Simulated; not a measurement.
# O2Pd2, PBE: a self-consistent calculation at fixed positions

Program: an electronic-structure code (development build), plane waves with its own PAW datasets. The cell is strained, with displaced atoms. It was generated, and needn't be a real material.

## Input

Lengths are in Å, energies in eV and positions fractional. Keys for the starting density, mixing and convergence are left out.

```yaml
crystal:
  lattice:
    - [3.037089, 0.024242, -0.037719]
    - [0.024242, 3.013171, -0.068313]
    - [-0.06632, -0.120113, 5.319186]
  atoms:
    - { symbol: O, position: [0.000574, 0.9893, 0.237937] }
    - { symbol: O, position: [0.997687, 0.005484, 0.725943] }
    - { symbol: Pd, position: [0.490317, 0.047307, 0.001562], spin: 1, spin_axis: [0.28655, 0.93434, 0.21187] }
    - { symbol: Pd, position: [0.019952, 0.484413, 0.502561], spin: 1, spin_axis: [-0.9166, -0.01121, -0.39965] }
kpoints:
  mp_grid: { grid: [6, 6, 4], shift: [0.5, 0.5, 0.0] }
magnetization:
  noncollinear: true
  spin_orbit: false
scf:
  occupations: { method: fermi_dirac, width: 0.0168 }
hamiltonian:
  pseudopotentials: { kind: paw }
  xc: pbe
basis:
  ecutwfc: 420
```

## Result

- Free energy: -15076.9842 eV per cell, -3769.2460 eV per atom (its zero depends on the PAW datasets)
- Energy extrapolated to zero smearing: -15076.9841 eV per cell
- Valence electrons: 48
- k-points at the start of the run: 72
- Spin: spinor wavefunctions, with every site's spin moment under 0.01 μB

Electrons near each atom are the smooth valence density's integral over a sphere (radii in Å: O 0.95, Pd 1.40). The spheres may overlap, only waves up to 11 Å⁻¹ are summed, and the values aren't ionic charges.

| Atom | Electrons |
|---|---|
| O 1 | 5.70 |
| O 2 | 5.73 |
| Pd 3 | 17.55 |
| Pd 4 | 17.79 |

Long-wave Fourier components of the smooth valence density, as the integral over the cell of the density times exp(-iG·r), in electrons:

| h k l | d, Å | Re | Im |
|---|---|---|---|
| 0 0 1 | 5.314 | -0.39 | 0.05 |
| 1 0 0 | 3.036 | 8.54 | -2.11 |
| 0 1 0 | 3.011 | 8.12 | -4.36 |
| 0 1 -1 | 2.671 | 19.8 | -1.68 |
| 1 0 -1 | 2.664 | -21.0 | 0.41 |
| 0 0 2 | 2.657 | 13.2 | -2.37 |
| 1 0 1 | 2.609 | -20.7 | 0.84 |
| 0 1 1 | 2.570 | 19.8 | -2.14 |
| 1 1 0 | 2.154 | -9.65 | 2.29 |
| 1 -1 0 | 2.122 | -8.95 | -1.10 |
| 0 1 -2 | 2.038 | -6.26 | -1.83 |
| 1 1 -1 | 2.032 | -0.30 | 1.66 |
| 1 0 -2 | 2.024 | -6.03 | 0.01 |
| 1 -1 1 | 1.980 | -0.37 | -4.27 |

This state isn't known to be the ground state.
